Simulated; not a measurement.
# S4GaBiCd, r2SCAN: a self-consistent calculation at fixed positions

Program: an electronic-structure code (development build), plane waves with its own PAW datasets. The cell is a slab in vacuum. It was generated, and needn't be a real material.

## Input

Lengths are in Å, energies in eV and positions fractional. Keys for the starting density, mixing and convergence are left out.

```yaml
crystal:
  lattice:
    - [4.033433, 0.0, 0.0]
    - [-2.404225, 13.745283, 0.0]
    - [0.0, 0.0, 19.42132768]
  atoms:
    - { symbol: S, position: [0.88826, 0.682629, 0.46299921] }
    - { symbol: S, position: [0.94693, 0.930007, 0.52033795] }
    - { symbol: Ga, position: [0.940203, 0.764467, 0.56233682] }
    - { symbol: Bi, position: [0.061133, 0.220662, 0.46401327] }
    - { symbol: Cd, position: [0.805966, 0.482122, 0.48999573] }
    - { symbol: S, position: [0.561088, 0.091484, 0.44650241] }
    - { symbol: S, position: [0.300054, 0.393397, 0.43766318] }
kpoints:
  mp_grid: { grid: [5, 2, 1], shift: [0.0, 0.5, 0.0] }
magnetization:
  spin_polarized: false
scf:
  occupations: { method: fermi_dirac }
  lower_state_search: "off"
hamiltonian:
  pseudopotentials: { kind: paw }
  xc: r2scan
efield:
  axis: 3
  dipole_correction: true
basis:
  ecutwfc: 500
```

## Result

- Free energy: -28089.3590 eV per cell, -4012.7656 eV per atom (its zero depends on the PAW datasets)
- Energy extrapolated to zero smearing: -28089.2793 eV per cell
- Valence electrons: 72
- k-points at the start of the run: 5
- Spin: not polarised

Electrons near each atom are the smooth valence density's integral over a sphere (radii in Å: S 1.32, Ga 1.40, Bi 1.40, Cd 1.40). The spheres may overlap, only waves up to 11 Å⁻¹ are summed, and the values aren't ionic charges.

| Atom | Electrons |
|---|---|
| S 1 | 5.11 |
| S 2 | 4.94 |
| Ga 3 | 11.79 |
| Bi 4 | 12.73 |
| Cd 5 | 18.58 |
| S 6 | 5.09 |
| S 7 | 5.35 |

Long-wave Fourier components of the smooth valence density, as its integral over the cell times exp(-iG·r), in electrons:

| h k l | d, Å | Re | Im |
|---|---|---|---|
| 0 0 1 | 19.421 | -68.5 | -4.53 |
| 0 1 0 | 13.745 | -12.2 | -2.56 |
| 0 1 1 | 11.220 | 2.75 | 5.23 |
| 0 1 -1 | 11.220 | 21.6 | 0.27 |
| 0 0 2 | 9.711 | 58.8 | 8.31 |
| 0 1 2 | 7.931 | 4.86 | -7.86 |
| 0 1 -2 | 7.931 | -29.0 | 1.28 |
| 0 2 0 | 6.873 | -2.59 | 1.98 |
| 0 2 1 | 6.479 | -0.99 | -4.67 |
| 0 2 -1 | 6.479 | 4.13 | 0.91 |
| 0 0 3 | 6.474 | -45.3 | -10.9 |
| 0 1 3 | 5.857 | -9.36 | 10.1 |
| 0 1 -3 | 5.857 | 33.2 | -1.93 |
| 0 2 2 | 5.610 | 6.01 | 6.51 |

This state isn't known to be the ground state.
